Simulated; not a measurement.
# VF6Cs2Tl, PBE: a self-consistent calculation at fixed positions

Program: an electronic-structure code (development build), plane waves with its own PAW datasets. The cell matches entry 1534151 of the Crystallography Open Database, at 1.018 times its volume per atom.

## Input

Lengths are in Å, energies in eV and positions fractional. Keys for the starting density, mixing and convergence are left out.

```yaml
crystal:
  lattice:
    - [0.0, 4.644948, 4.644948]
    - [4.644948, 0.0, 4.644948]
    - [4.644948, 4.644948, 0.0]
  atoms:
    - { symbol: V, position: [0.0, 0.0, 0.0] }
    - { symbol: F, position: [0.79, 0.21, 0.21] }
    - { symbol: F, position: [0.21, 0.79, 0.21] }
    - { symbol: F, position: [0.21, 0.79, 0.79] }
    - { symbol: F, position: [0.79, 0.21, 0.79] }
    - { symbol: F, position: [0.21, 0.21, 0.79] }
    - { symbol: F, position: [0.79, 0.79, 0.21] }
    - { symbol: Cs, position: [0.25, 0.25, 0.25] }
    - { symbol: Cs, position: [0.75, 0.75, 0.75] }
    - { symbol: Tl, position: [0.5, 0.5, 0.5] }
kpoints:
  mp_grid: { grid: [4, 4, 4], shift: [0.0, 0.0, 0.0] }
magnetization:
  spin_polarized: false
scf:
  occupations: { method: fermi_dirac }
  lower_state_search: "off"
hamiltonian:
  pseudopotentials: { kind: paw }
  xc: pbe
basis:
  ecutwfc: 420
```

## Result

- Free energy: -30557.5752 eV per cell, -3055.7575 eV per atom (its zero depends on the PAW datasets)
- Energy extrapolated to zero smearing: -30557.3858 eV per cell
- Valence electrons: 86
- k-points at the start of the run: 8
- Spin: not polarised

Electrons near each atom are the smooth valence density's integral over a sphere (radii in Å: V 1.40, F 0.96, Cs 1.40, Tl 1.40). The spheres may overlap, only waves up to 11 Å⁻¹ are summed, and the values aren't ionic charges.

| Atom | Electrons |
|---|---|
| V 1 | 12.91 |
| F 2 | 6.70 |
| F 3 | 6.70 |
| F 4 | 6.70 |
| F 5 | 6.70 |
| F 6 | 6.70 |
| F 7 | 6.70 |
| Cs 8 | 6.69 |
| Cs 9 | 6.69 |
| Tl 10 | 11.15 |

Long-wave Fourier components of the smooth valence density, as its integral over the cell times exp(-iG·r), in electrons:

| h k l | d, Å | Re | Im |
|---|---|---|---|
| 0 0 1 | 5.364 | 10.4 | 0.00 |
| 0 1 0 | 5.364 | 10.4 | 0.00 |
| 1 0 0 | 5.364 | 10.4 | 0.00 |
| 1 1 1 | 5.364 | 10.4 | 0.00 |
| 0 1 1 | 4.645 | 23.5 | 0.00 |
| 1 0 1 | 4.645 | 23.5 | 0.00 |
| 1 1 0 | 4.645 | 23.5 | 0.00 |
| 1 2 1 | 3.284 | 14.7 | 0.00 |
| 2 1 1 | 3.284 | 14.7 | 0.00 |
| 0 1 -1 | 3.284 | 14.7 | 0.00 |
| 1 0 -1 | 3.284 | 14.7 | 0.00 |
| 1 1 2 | 3.284 | 14.7 | 0.00 |
| 1 -1 0 | 3.284 | 14.7 | 0.00 |
| 0 1 2 | 2.801 | -0.62 | 0.00 |

This state isn't known to be the ground state.
